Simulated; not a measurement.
# La2Mg4, revPBE: a self-consistent calculation at fixed positions

Program: an electronic-structure code (development build), plane waves with its own PAW datasets. The cell is a known structure type with other elements put in, at an estimated volume. It was generated, and needn't be a real material.

## Input

Lengths are in Å, energies in eV and positions fractional. Keys for the starting density, mixing and convergence are left out.

```yaml
crystal:
  lattice:
    - [0.0, 4.348174, 4.348174]
    - [4.348174, 0.0, 4.348174]
    - [4.348174, 4.348174, 0.0]
  atoms:
    - { symbol: La, position: [0.0, 0.0, 0.0] }
    - { symbol: La, position: [0.25, 0.25, 0.25] }
    - { symbol: Mg, position: [0.625, 0.625, 0.625] }
    - { symbol: Mg, position: [0.125, 0.625, 0.625] }
    - { symbol: Mg, position: [0.625, 0.625, 0.125] }
    - { symbol: Mg, position: [0.625, 0.125, 0.625] }
kpoints:
  mp_grid: { grid: [4, 4, 4], shift: [0.0, 0.0, 0.0] }
magnetization:
  spin_polarized: false
scf:
  occupations: { method: methfessel_paxton, width: 0.1663 }
  lower_state_search: "off"
hamiltonian:
  pseudopotentials: { kind: paw }
  xc: revpbe
basis:
  ecutwfc: 420
```

## Result

- Free energy: -20217.9446 eV per cell, -3369.6574 eV per atom (its zero depends on the PAW datasets)
- Energy extrapolated to zero smearing: -20217.9440 eV per cell
- Valence electrons: 62
- k-points at the start of the run: 8
- Spin: not polarised

Electrons near each atom are the smooth valence density's integral over a sphere (radii in Å: La 1.40, Mg 1.40). The spheres may overlap, only waves up to 11 Å⁻¹ are summed, and the values aren't ionic charges.

| Atom | Electrons |
|---|---|
| La 1 | 8.20 |
| La 2 | 8.20 |
| Mg 3 | 8.93 |
| Mg 4 | 8.93 |
| Mg 5 | 8.93 |
| Mg 6 | 8.93 |

Long-wave Fourier components of the smooth valence density, as its integral over the cell times exp(-iG·r), in electrons:

| h k l | d, Å | Re | Im |
|---|---|---|---|
| 0 0 1 | 5.021 | -4.82 | 4.82 |
| 0 1 0 | 5.021 | -4.82 | 4.82 |
| 1 0 0 | 5.021 | -4.82 | 4.82 |
| 1 1 1 | 5.021 | -4.82 | -4.82 |
| 1 2 1 | 3.075 | 8.13 | 0.00 |
| 2 1 1 | 3.075 | 8.13 | 0.00 |
| 0 1 -1 | 3.075 | 8.13 | 0.00 |
| 1 0 -1 | 3.075 | 8.13 | 0.00 |
| 1 1 2 | 3.075 | 8.13 | 0.00 |
| 1 -1 0 | 3.075 | 8.13 | 0.00 |
| 0 1 2 | 2.622 | 12.5 | 12.5 |
| 0 2 1 | 2.622 | 12.5 | 12.5 |
| 1 0 2 | 2.622 | 12.5 | 12.5 |
| 1 1 -1 | 2.622 | 12.5 | -12.5 |

This state isn't known to be the ground state.
